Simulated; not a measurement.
# I6PdRb2, PBE: a self-consistent calculation at fixed positions

Program: an electronic-structure code (development build), plane waves with its own PAW datasets. The cell is strained, with displaced atoms. It was generated, and needn't be a real material.

## Input

Lengths are in Å, energies in eV and positions fractional. Keys for the starting density, mixing and convergence are left out.

```yaml
crystal:
  lattice:
    - [0.002134, 5.558298, 5.447803]
    - [5.534897, 0.021654, 5.428283]
    - [5.535955, 5.539835, 0.020596]
  atoms:
    - { symbol: I, position: [0.772695, 0.236714, 0.242031] }
    - { symbol: I, position: [0.242354, 0.760103, 0.22507] }
    - { symbol: I, position: [0.226623, 0.752188, 0.75572] }
    - { symbol: I, position: [0.74943, 0.254567, 0.741408] }
    - { symbol: I, position: [0.213756, 0.258379, 0.765401] }
    - { symbol: I, position: [0.755405, 0.766077, 0.249375] }
    - { symbol: Pd, position: [0.9928, 0.990512, 0.011264] }
    - { symbol: Rb, position: [0.242943, 0.272484, 0.243711] }
    - { symbol: Rb, position: [0.74388, 0.759791, 0.749402] }
kpoints:
  mp_grid: { grid: [3, 3, 3], shift: [0.0, 0.0, 0.5] }
magnetization:
  spin_polarized: false
scf:
  occupations: { method: cold, width: 0.0107 }
  lower_state_search: "off"
hamiltonian:
  pseudopotentials: { kind: paw }
  xc: pbe
basis:
  ecutwfc: 420
```

## Result

- Free energy: -58591.2733 eV per cell, -6510.1415 eV per atom (its zero depends on the PAW datasets)
- Energy extrapolated to zero smearing: -58591.2733 eV per cell
- Valence electrons: 138
- k-points at the start of the run: 14
- Spin: not polarised

Electrons near each atom are the smooth valence density's integral over a sphere (radii in Å: I 1.40, Pd 1.40, Rb 1.40). The spheres may overlap, only waves up to 11 Å⁻¹ are summed, and the values aren't ionic charges.

| Atom | Electrons |
|---|---|
| I 1 | 15.09 |
| I 2 | 15.11 |
| I 3 | 15.08 |
| I 4 | 15.06 |
| I 5 | 15.10 |
| I 6 | 15.15 |
| Pd 7 | 17.41 |
| Rb 8 | 7.45 |
| Rb 9 | 7.45 |

Long-wave Fourier components of the smooth valence density, as its integral over the cell times exp(-iG·r), in electrons:

| h k l | d, Å | Re | Im |
|---|---|---|---|
| 1 1 1 | 6.367 | 19.6 | 0.56 |
| 1 0 0 | 6.364 | 25.0 | 1.13 |
| 0 0 1 | 6.335 | 20.6 | -0.97 |
| 0 1 0 | 6.334 | 18.2 | 0.95 |
| 1 0 1 | 5.538 | 30.5 | -3.31 |
| 0 1 1 | 5.534 | 30.4 | -2.10 |
| 1 1 0 | 5.428 | 30.4 | 2.35 |
| 1 1 2 | 3.916 | 0.35 | -8.34 |
| 1 -1 0 | 3.914 | -0.21 | 4.57 |
| 2 1 1 | 3.891 | 0.26 | -2.16 |
| 1 2 1 | 3.876 | 0.00 | 1.28 |
| 1 0 -1 | 3.875 | 0.74 | -3.45 |
| 0 1 -1 | 3.862 | 0.00 | 5.53 |
| 2 1 2 | 3.341 | 10.4 | -0.58 |

This state isn't known to be the ground state.
